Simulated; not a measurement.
# Zr2Cl8, r2SCAN: a self-consistent calculation at fixed positions

Program: an electronic-structure code (development build), plane waves with its own PAW datasets. The cell is a known structure type with other elements put in, then strained and with its atoms displaced. It was generated, and needn't be a real material.

## Input

Lengths are in Å, energies in eV and positions fractional. Keys for the starting density, mixing and convergence are left out.

```yaml
crystal:
  lattice:
    - [-4.177418, 4.131654, 3.701854]
    - [4.17739, -4.150068, 3.722475]
    - [4.211646, 4.184296, -3.722507]
  atoms:
    - { symbol: Zr, position: [0.098648, 0.849228, 0.210874] }
    - { symbol: Zr, position: [0.891757, 0.125775, 0.759382] }
    - { symbol: Cl, position: [0.303243, 0.732748, 0.53303] }
    - { symbol: Cl, position: [0.756381, 0.707441, 0.411038] }
    - { symbol: Cl, position: [0.727947, 0.812032, 0.939543] }
    - { symbol: Cl, position: [0.805665, 0.360871, 0.067602] }
    - { symbol: Cl, position: [0.699885, 0.242659, 0.486005] }
    - { symbol: Cl, position: [0.174218, 0.62646, 0.931966] }
    - { symbol: Cl, position: [0.314625, 0.25095, 0.081103] }
    - { symbol: Cl, position: [0.205871, 0.267877, 0.541938] }
kpoints:
  mp_grid: { grid: [3, 3, 3], shift: [0.5, 0.0, 0.0] }
magnetization:
  spin_polarized: false
scf:
  occupations: { method: fermi_dirac }
  lower_state_search: "off"
hamiltonian:
  pseudopotentials: { kind: paw }
  xc: r2scan
basis:
  ecutwfc: 500
```

## Result

- Free energy: -17075.4761 eV per cell, -1707.5476 eV per atom (its zero depends on the PAW datasets)
- Energy extrapolated to zero smearing: -17075.4761 eV per cell
- Valence electrons: 80
- k-points at the start of the run: 14
- Spin: not polarised

Electrons near each atom are the smooth valence density's integral over a sphere (radii in Å: Zr 1.40, Cl 1.28). The spheres may overlap, only waves up to 11 Å⁻¹ are summed, and the values aren't ionic charges.

| Atom | Electrons |
|---|---|
| Zr 1 | 9.49 |
| Zr 2 | 9.47 |
| Cl 3 | 6.14 |
| Cl 4 | 6.15 |
| Cl 5 | 6.20 |
| Cl 6 | 6.19 |
| Cl 7 | 6.18 |
| Cl 8 | 6.24 |
| Cl 9 | 6.15 |
| Cl 10 | 6.15 |

Long-wave Fourier components of the smooth valence density, as the integral over the cell of the density times exp(-iG·r), in electrons:

| h k l | d, Å | Re | Im |
|---|---|---|---|
| 0 0 1 | 5.930 | 1.66 | -1.30 |
| 1 -1 0 | 5.882 | 0.34 | 1.78 |
| 0 1 0 | 5.560 | 3.57 | -0.06 |
| 1 0 -1 | 5.560 | 10.6 | -0.61 |
| 0 1 -1 | 5.552 | -9.16 | -0.51 |
| 1 0 0 | 5.525 | 14.1 | 1.34 |
| 1 -1 -1 | 4.194 | 19.8 | -0.60 |
| 1 -1 1 | 4.158 | -19.3 | -4.08 |
| 1 1 -1 | 3.712 | -2.96 | 2.10 |
| 1 0 -2 | 3.356 | 0.40 | -0.29 |
| 0 1 1 | 3.349 | 4.99 | 3.04 |
| 0 1 -2 | 3.344 | -0.57 | -0.78 |
| 1 -2 0 | 3.338 | 1.37 | 2.06 |
| 1 0 1 | 3.332 | 0.36 | 0.78 |

This state isn't known to be the ground state.
